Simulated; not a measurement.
# C4Zn2N4, a composed functional: a self-consistent calculation at fixed positions

Program: an electronic-structure code (development build), plane waves with its own PAW datasets. The cell matches entry 4124708 of the Crystallography Open Database, at 0.993 times its volume per atom.

## Input

Lengths are in Å, energies in eV and positions fractional. Keys for the starting density, mixing and convergence are left out.

```yaml
crystal:
  lattice:
    - [5.885825, 0.0, 0.0]
    - [0.0, 5.885825, 0.0]
    - [0.0, 0.0, 5.885825]
  atoms:
    - { symbol: C, position: [0.1882, 0.1882, 0.1882] }
    - { symbol: C, position: [0.1882, 0.8118, 0.8118] }
    - { symbol: C, position: [0.8118, 0.8118, 0.1882] }
    - { symbol: C, position: [0.8118, 0.1882, 0.8118] }
    - { symbol: Zn, position: [0.0, 0.0, 0.0] }
    - { symbol: Zn, position: [0.5, 0.5, 0.5] }
    - { symbol: "N", position: [0.3007, 0.3007, 0.3007] }
    - { symbol: "N", position: [0.3007, 0.6993, 0.6993] }
    - { symbol: "N", position: [0.6993, 0.6993, 0.3007] }
    - { symbol: "N", position: [0.6993, 0.3007, 0.6993] }
kpoints:
  mp_grid: { grid: [2, 2, 2], shift: [0, 0, 0] }
magnetization:
  spin_polarized: false
scf:
  occupations: { method: gaussian, width: 0.0151 }
hamiltonian:
  pseudopotentials: { kind: paw }
  xc: { preset: r2scan0, exx: 0.389 }
basis:
  ecutwfc: 500
```

## Result

The hybrid ran on the mesh above. Its free energy and density were then corrected to a 3×3×3 mesh, by adding the change that an r2SCAN run showed between the two meshes.

- Free energy: -9188.2696 eV per cell, -918.8270 eV per atom (its zero depends on the PAW datasets)
- Valence electrons: 60
- k-points at the start of the run: 4
- Spin: not polarised

Electrons near each atom are the smooth valence density's integral over a sphere (radii in Å: C 1.06, Zn 1.40, N 1.02). The spheres may overlap, only waves up to 11 Å⁻¹ are summed, and the values aren't ionic charges.

| Atom | Electrons |
|---|---|
| C 1 | 4.67 |
| C 2 | 4.67 |
| C 3 | 4.67 |
| C 4 | 4.67 |
| Zn 5 | 12.37 |
| Zn 6 | 11.47 |
| N 7 | 5.40 |
| N 8 | 5.40 |
| N 9 | 5.40 |
| N 10 | 5.40 |

Long-wave Fourier components of the smooth valence density, as its integral over the cell times exp(-iG·r), in electrons:

| h k l | d, Å | Re | Im |
|---|---|---|---|
| 0 0 1 | 5.886 | -0.39 | 0.00 |
| 0 1 0 | 5.886 | -0.39 | 0.00 |
| 1 0 0 | 5.886 | -0.39 | 0.00 |
| 0 1 1 | 4.162 | 22.7 | 0.00 |
| 0 1 -1 | 4.162 | 22.7 | 0.00 |
| 1 0 1 | 4.162 | 22.7 | 0.00 |
| 1 0 -1 | 4.162 | 22.7 | 0.00 |
| 1 1 0 | 4.162 | 22.7 | 0.00 |
| 1 -1 0 | 4.162 | 22.7 | 0.00 |
| 1 1 1 | 3.398 | 0.29 | 20.8 |
| 1 1 -1 | 3.398 | 0.29 | -20.8 |
| 1 -1 1 | 3.398 | 0.29 | -20.8 |
| 1 -1 -1 | 3.398 | 0.29 | 20.8 |
| 0 0 2 | 2.943 | -0.09 | 0.00 |

This state isn't known to be the ground state.
